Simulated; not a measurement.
# P2Pt2BaLi4Au2Tl2, PBE: a self-consistent calculation at fixed positions

Program: an electronic-structure code (development build), plane waves with its own PAW datasets. The cell is a stack of two films. It was generated, and needn't be a real material.

## Input

Lengths are in Å, energies in eV and positions fractional. Keys for the starting density, mixing and convergence are left out.

```yaml
crystal:
  lattice:
    - [4.37954, 0.002683, 0.017932]
    - [1.007872, -6.607072, 0.029375]
    - [0.0383, -0.035171, 9.131529]
  atoms:
    - { symbol: P, position: [0.566064, 0.957633, 0.324378] }
    - { symbol: P, position: [0.935091, 0.230617, 0.062709] }
    - { symbol: Pt, position: [0.989963, 0.148834, 0.287445] }
    - { symbol: Pt, position: [0.522724, 0.050168, 0.091365] }
    - { symbol: Ba, position: [0.254067, 0.601201, 0.19581] }
    - { symbol: Li, position: [0.928949, 0.84484, 0.576887] }
    - { symbol: Li, position: [0.412502, 0.34593, 0.845896] }
    - { symbol: Au, position: [0.94822, 0.335573, 0.574919] }
    - { symbol: Au, position: [0.419532, 0.845885, 0.843764] }
    - { symbol: Li, position: [0.421322, 0.089551, 0.570198] }
    - { symbol: Li, position: [0.929068, 0.60028, 0.850769] }
    - { symbol: Tl, position: [0.42823, 0.583182, 0.573896] }
    - { symbol: Tl, position: [0.931714, 0.089902, 0.848704] }
kpoints:
  mp_grid: { grid: [4, 3, 2], shift: [0.5, 0.5, 0.5] }
magnetization:
  spin_polarized: false
scf:
  occupations: { method: fermi_dirac, width: 0.0292 }
  lower_state_search: "off"
hamiltonian:
  pseudopotentials: { kind: paw }
  xc: pbe
basis:
  ecutwfc: 420
```

## Result

- Free energy: -82514.8593 eV per cell, -6347.2969 eV per atom (its zero depends on the PAW datasets)
- Energy extrapolated to zero smearing: -82514.8531 eV per cell
- Valence electrons: 132
- k-points at the start of the run: 12
- Spin: not polarised

Electrons near each atom are the smooth valence density's integral over a sphere (radii in Å: P 1.39, Pt 1.40, Ba 1.40, Li 1.40, Au 1.40, Tl 1.40). The spheres may overlap, only waves up to 11 Å⁻¹ are summed, and the values aren't ionic charges.

| Atom | Electrons |
|---|---|
| P 1 | 4.78 |
| P 2 | 5.47 |
| Pt 3 | 17.17 |
| Pt 4 | 17.23 |
| Ba 5 | 7.36 |
| Li 6 | 2.64 |
| Li 7 | 2.68 |
| Au 8 | 17.87 |
| Au 9 | 17.96 |
| Li 10 | 2.84 |
| Li 11 | 2.67 |
| Tl 12 | 11.41 |
| Tl 13 | 11.77 |

Long-wave Fourier components of the smooth valence density, as its integral over the cell times exp(-iG·r), in electrons:

| h k l | d, Å | Re | Im |
|---|---|---|---|
| 0 0 1 | 9.131 | 3.71 | 5.60 |
| 0 1 0 | 6.607 | 23.9 | -17.2 |
| 0 1 1 | 5.373 | 14.0 | -1.48 |
| 0 1 -1 | 5.334 | 41.4 | 16.6 |
| 0 0 2 | 4.566 | -4.10 | -6.14 |
| 1 0 0 | 4.330 | 1.26 | -3.25 |
| 1 0 1 | 3.923 | -16.7 | -7.51 |
| 1 0 -1 | 3.902 | -18.8 | 3.39 |
| 1 1 0 | 3.900 | 7.60 | -27.4 |
| 0 1 2 | 3.770 | -22.4 | 13.5 |
| 0 1 -2 | 3.743 | -0.23 | -20.7 |
| 1 1 1 | 3.601 | 3.38 | 12.6 |
| 1 1 -1 | 3.572 | -20.3 | 6.52 |
| 1 -1 0 | 3.395 | -21.3 | 37.0 |

This state isn't known to be the ground state.
